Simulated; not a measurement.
# CrF6Mg, PBE: a self-consistent calculation at fixed positions

Program: an electronic-structure code (development build), plane waves with its own PAW datasets. The cell is strained, with displaced atoms. It was generated, and needn't be a real material.

## Input

Lengths are in Å, energies in eV and positions fractional. Keys for the starting density, mixing and convergence are left out.

```yaml
crystal:
  lattice:
    - [5.021139, -0.000999, -0.008383]
    - [-2.511435, 4.340442, -0.000909]
    - [-0.006637, -2.89836, 4.326677]
  atoms:
    - { symbol: Cr, position: [0.987899, 0.96642, 0.988587] }
    - { symbol: F, position: [0.266838, 0.918594, 0.77021] }
    - { symbol: F, position: [0.848589, 0.100002, 0.730384] }
    - { symbol: F, position: [0.650643, 0.515634, 0.736401] }
    - { symbol: F, position: [0.745153, 0.110973, 0.230444] }
    - { symbol: F, position: [0.183544, 0.94881, 0.275156] }
    - { symbol: F, position: [0.346433, 0.473581, 0.228665] }
    - { symbol: Mg, position: [0.490482, 0.012797, 0.509145] }
kpoints:
  mp_grid: { grid: [5, 5, 4], shift: [0.0, 0.0, 0.5] }
magnetization:
  spin_polarized: false
scf:
  occupations: { method: fermi_dirac }
  lower_state_search: "off"
hamiltonian:
  pseudopotentials: { kind: paw }
  xc: pbe
basis:
  ecutwfc: 420
```

## Result

- Free energy: -10156.1146 eV per cell, -1269.5143 eV per atom (its zero depends on the PAW datasets)
- Energy extrapolated to zero smearing: -10155.9371 eV per cell
- Valence electrons: 66
- k-points at the start of the run: 50
- Spin: not polarised

Electrons near each atom are the smooth valence density's integral over a sphere (radii in Å: Cr 1.40, F 0.96, Mg 1.40). The spheres may overlap, only waves up to 11 Å⁻¹ are summed, and the values aren't ionic charges.

| Atom | Electrons |
|---|---|
| Cr 1 | 14.79 |
| F 2 | 6.75 |
| F 3 | 6.72 |
| F 4 | 6.78 |
| F 5 | 6.70 |
| F 6 | 6.78 |
| F 7 | 6.71 |
| Mg 8 | 10.85 |

Long-wave Fourier components of the smooth valence density, as its integral over the cell times exp(-iG·r), in electrons:

| h k l | d, Å | Re | Im |
|---|---|---|---|
| 0 0 1 | 4.323 | 2.95 | 1.27 |
| 1 -1 0 | 4.124 | 3.97 | -3.04 |
| 0 1 -1 | 4.119 | 5.09 | 1.69 |
| 1 0 0 | 4.115 | 0.90 | -0.33 |
| 1 0 -1 | 3.617 | 24.5 | -0.43 |
| 1 -1 1 | 3.608 | 22.8 | 0.74 |
| 0 1 0 | 3.603 | 25.8 | -1.46 |
| 1 -1 -1 | 2.601 | 8.80 | 0.80 |
| 0 1 -2 | 2.600 | 10.9 | 0.41 |
| 1 0 1 | 2.594 | 7.08 | 0.96 |
| 2 -1 0 | 2.511 | 0.98 | 1.08 |
| 1 -2 1 | 2.507 | 1.37 | -2.75 |
| 1 1 -1 | 2.506 | 2.28 | 2.55 |
| 1 0 -2 | 2.231 | -1.43 | -2.23 |

This state isn't known to be the ground state.
